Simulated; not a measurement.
# S4SbCo3, PBE: a self-consistent calculation at fixed positions

Program: an electronic-structure code (development build), plane waves with its own PAW datasets. The cell is a known structure type with other elements put in, at an estimated volume. It was generated, and needn't be a real material.

## Input

Lengths are in Å, energies in eV and positions fractional. Keys for the starting density, mixing and convergence are left out.

```yaml
crystal:
  lattice:
    - [0.0, 5.39589745, 0.0]
    - [5.39589745, 0.0, 0.0]
    - [2.69794821, 2.69794821, -5.38643848]
  atoms:
    - { symbol: S, position: [0.61685, 0.61685, 0.25784] }
    - { symbol: S, position: [0.38315, 0.87469, 0.74216] }
    - { symbol: S, position: [0.12531, 0.12531, 0.25784] }
    - { symbol: S, position: [0.87469, 0.38315, 0.74216] }
    - { symbol: Sb, position: [0.0, 0.0, 0.0] }
    - { symbol: Co, position: [0.25, 0.75, 0.5], spin: 3, spin_axis: [-0.99765, 0.05472, 0.04124] }
    - { symbol: Co, position: [0.75, 0.25, 0.5], spin: 3, spin_axis: [-0.96418, -0.07373, -0.25479] }
    - { symbol: Co, position: [0.5, 0.5, 0.0], spin: 3, spin_axis: [-0.54623, 0.51397, -0.66141] }
kpoints:
  mp_grid: { grid: [4, 4, 4], shift: [0.0, 0.0, 0.0] }
magnetization:
  noncollinear: true
  spin_orbit: false
scf:
  occupations: { method: gaussian, width: 0.0321 }
hamiltonian:
  pseudopotentials: { kind: paw }
  xc: pbe
basis:
  ecutwfc: 420
```

## Result

- Free energy: -25471.3611 eV per cell, -3183.9201 eV per atom (its zero depends on the PAW datasets)
- Energy extrapolated to zero smearing: -25471.3599 eV per cell
- Valence electrons: 90
- k-points at the start of the run: 20
- Spin: spinor wavefunctions
- Total spin moment of the cell: about (-5.6, 1.2, -2.1) μB

Electrons near each atom are the smooth valence density's integral over a sphere (radii in Å: S 1.32, Sb 1.40, Co 1.39). The spheres may overlap, only waves up to 11 Å⁻¹ are summed, and the values aren't ionic charges. The spin moments are the program's own, under a smooth weight round each atom that overlaps its neighbours', so an atom can show some of a neighbour's spin and they needn't add up to the total.

| Atom | Electrons | Spin moment (x, y, z), μB |
|---|---|---|
| S 1 | 5.50 | -0.11, 0.02, -0.04 |
| S 2 | 5.50 | -0.11, 0.02, -0.04 |
| S 3 | 5.50 | -0.11, 0.02, -0.04 |
| S 4 | 5.50 | -0.11, 0.02, -0.04 |
| Sb 5 | 13.31 | 0.00, 0.00, 0.00 |
| Co 6 | 16.60 | -1.65, 0.36, -0.61 |
| Co 7 | 16.60 | -1.65, 0.36, -0.61 |
| Co 8 | 16.53 | -1.66, 0.36, -0.61 |

Long-wave Fourier components of the smooth valence density, as its integral over the cell times exp(-iG·r), in electrons:

| h k l | d, Å | Re | Im |
|---|---|---|---|
| 0 0 1 | 5.386 | -3.96 | 0.00 |
| 1 0 1 | 4.824 | -3.53 | 0.00 |
| 0 1 0 | 4.824 | -3.53 | 0.00 |
| 0 1 1 | 4.824 | -3.53 | 0.00 |
| 1 0 0 | 4.824 | -3.53 | 0.00 |
| 1 1 1 | 3.816 | -3.57 | 0.00 |
| 1 -1 0 | 3.816 | -3.57 | 0.00 |
| 1 1 0 | 3.114 | 47.4 | -11.1 |
| 1 1 2 | 3.114 | 47.4 | 11.1 |
| 1 -1 1 | 3.114 | 47.4 | -11.1 |
| 1 -1 -1 | 3.114 | 47.4 | 11.1 |
| 0 1 2 | 2.990 | -3.62 | 0.00 |
| 0 1 -1 | 2.990 | -3.62 | 0.00 |
| 1 0 2 | 2.990 | -3.62 | 0.00 |

This state isn't known to be the ground state.
